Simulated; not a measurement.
# DyO14C3H3Y2La2, PBE: a self-consistent calculation at fixed positions

Program: an electronic-structure code (development build), plane waves with its own PAW datasets. The cell is a stack of two films. It was generated, and needn't be a real material.

## Input

Lengths are in Å, energies in eV and positions fractional. Keys for the starting density, mixing and convergence are left out.

```yaml
crystal:
  lattice:
    - [6.255984, -0.100802, 0.002339]
    - [-2.64294, -5.680826, 0.032226]
    - [0.003705, -0.058545, 10.258553]
  atoms:
    - { symbol: Dy, position: [0.20684, 0.892853, 0.336466], spin: 5.0 }
    - { symbol: O, position: [0.552607, 0.234277, 0.230688] }
    - { symbol: O, position: [0.011546, 0.295231, 0.019175] }
    - { symbol: O, position: [0.609929, 0.691364, 0.013491] }
    - { symbol: O, position: [0.872742, 0.554808, 0.210064] }
    - { symbol: O, position: [0.087155, 0.028823, 0.127192] }
    - { symbol: O, position: [0.326388, 0.761584, 0.13333] }
    - { symbol: C, position: [0.725757, 0.400267, 0.280338] }
    - { symbol: C, position: [0.078264, 0.216024, 0.119118] }
    - { symbol: C, position: [0.526231, 0.755591, 0.119959] }
    - { symbol: H, position: [0.479357, 0.175323, 0.047761] }
    - { symbol: H, position: [0.13016, 0.34003, 0.20037] }
    - { symbol: H, position: [0.652695, 0.807001, 0.20577] }
    - { symbol: "Y", position: [0.558461, 0.598675, 0.611169] }
    - { symbol: "Y", position: [0.55821, 0.093415, 0.889932] }
    - { symbol: La, position: [0.067043, 0.104144, 0.605945] }
    - { symbol: La, position: [0.077778, 0.613833, 0.89664] }
    - { symbol: O, position: [0.814199, 0.018783, 0.710382] }
    - { symbol: O, position: [0.802739, 0.522269, 0.777776] }
    - { symbol: O, position: [0.992884, 0.842618, 0.495356] }
    - { symbol: O, position: [0.49999, 0.832421, 0.420919] }
    - { symbol: O, position: [0.318626, 0.659839, 0.786009] }
    - { symbol: O, position: [0.142466, 0.359049, 0.511712] }
    - { symbol: O, position: [0.646129, 0.360862, 0.415569] }
    - { symbol: O, position: [0.328733, 0.17682, 0.716635] }
kpoints:
  mp_grid: { grid: [3, 3, 2], shift: [0.0, 0.5, 0.0] }
magnetization:
  spin_polarized: true
scf:
  occupations: { method: gaussian, width: 0.2983 }
hamiltonian:
  pseudopotentials: { kind: paw }
  xc: pbe
basis:
  ecutwfc: 420
```

## Result

- Free energy: -39544.5645 eV per cell, -1581.7826 eV per atom (its zero depends on the PAW datasets)
- Energy extrapolated to zero smearing: -39544.3322 eV per cell
- Valence electrons: 163
- k-points at the start of the run: 10
- Spin: collinear
- Total spin moment of the cell: about 5.7 μB

Electrons near each atom are the smooth valence density's integral over a sphere (radii in Å: Dy 1.40, O 0.95, C 1.06, H 0.66, Y 1.40, La 1.40). The spheres may overlap, only waves up to 11 Å⁻¹ are summed, and the values aren't ionic charges. The spin moments are the program's own, from other spheres that don't overlap.

| Atom | Electrons | Spin moment, μB |
|---|---|---|
| Dy 1 | 17.82 | 4.78 |
| O 2 | 5.88 | 0.19 |
| O 3 | 5.99 | 0.00 |
| O 4 | 5.77 | 0.01 |
| O 5 | 5.94 | 0.00 |
| O 6 | 6.03 | 0.01 |
| O 7 | 5.93 | 0.01 |
| C 8 | 5.64 | -0.01 |
| C 9 | 5.77 | 0.00 |
| C 10 | 5.17 | 0.00 |
| H 11 | 0.66 | 0.13 |
| H 12 | 0.87 | 0.00 |
| H 13 | 0.82 | 0.00 |
| Y 14 | 8.56 | 0.00 |
| Y 15 | 8.71 | 0.02 |
| La 16 | 10.48 | -0.05 |
| La 17 | 9.24 | 0.00 |
| O 18 | 5.78 | -0.09 |
| O 19 | 5.68 | 0.00 |
| O 20 | 5.80 | 0.01 |
| O 21 | 5.47 | 0.36 |
| O 22 | 5.85 | 0.00 |
| O 23 | 5.78 | -0.11 |
| O 24 | 5.63 | 0.19 |
| O 25 | 5.72 | -0.07 |

Long-wave Fourier components of the smooth valence density, as its integral over the cell times exp(-iG·r), in electrons:

| h k l | d, Å | Re | Im |
|---|---|---|---|
| 0 0 1 | 10.258 | -3.87 | -5.86 |
| 0 1 0 | 5.722 | 7.80 | 10.4 |
| 1 0 0 | 5.715 | 2.67 | -13.2 |
| 1 -1 0 | 5.252 | -4.87 | -12.7 |
| 0 0 2 | 5.129 | -7.52 | -0.95 |
| 0 1 1 | 5.022 | -0.73 | -9.58 |
| 1 0 1 | 5.004 | -10.0 | 4.25 |
| 1 0 -1 | 4.981 | 6.78 | 6.14 |
| 0 1 -1 | 4.973 | -14.5 | 7.58 |
| 1 -1 -1 | 4.685 | 3.16 | 0.17 |
| 1 -1 1 | 4.664 | -36.4 | 22.7 |
| 0 1 2 | 3.841 | -12.3 | 1.84 |
| 1 0 2 | 3.827 | 8.84 | -7.01 |
| 1 0 -2 | 3.807 | 2.86 | 7.06 |

This state isn't known to be the ground state. An open f shell has many self-consistent states, and a run often ends in a higher one.
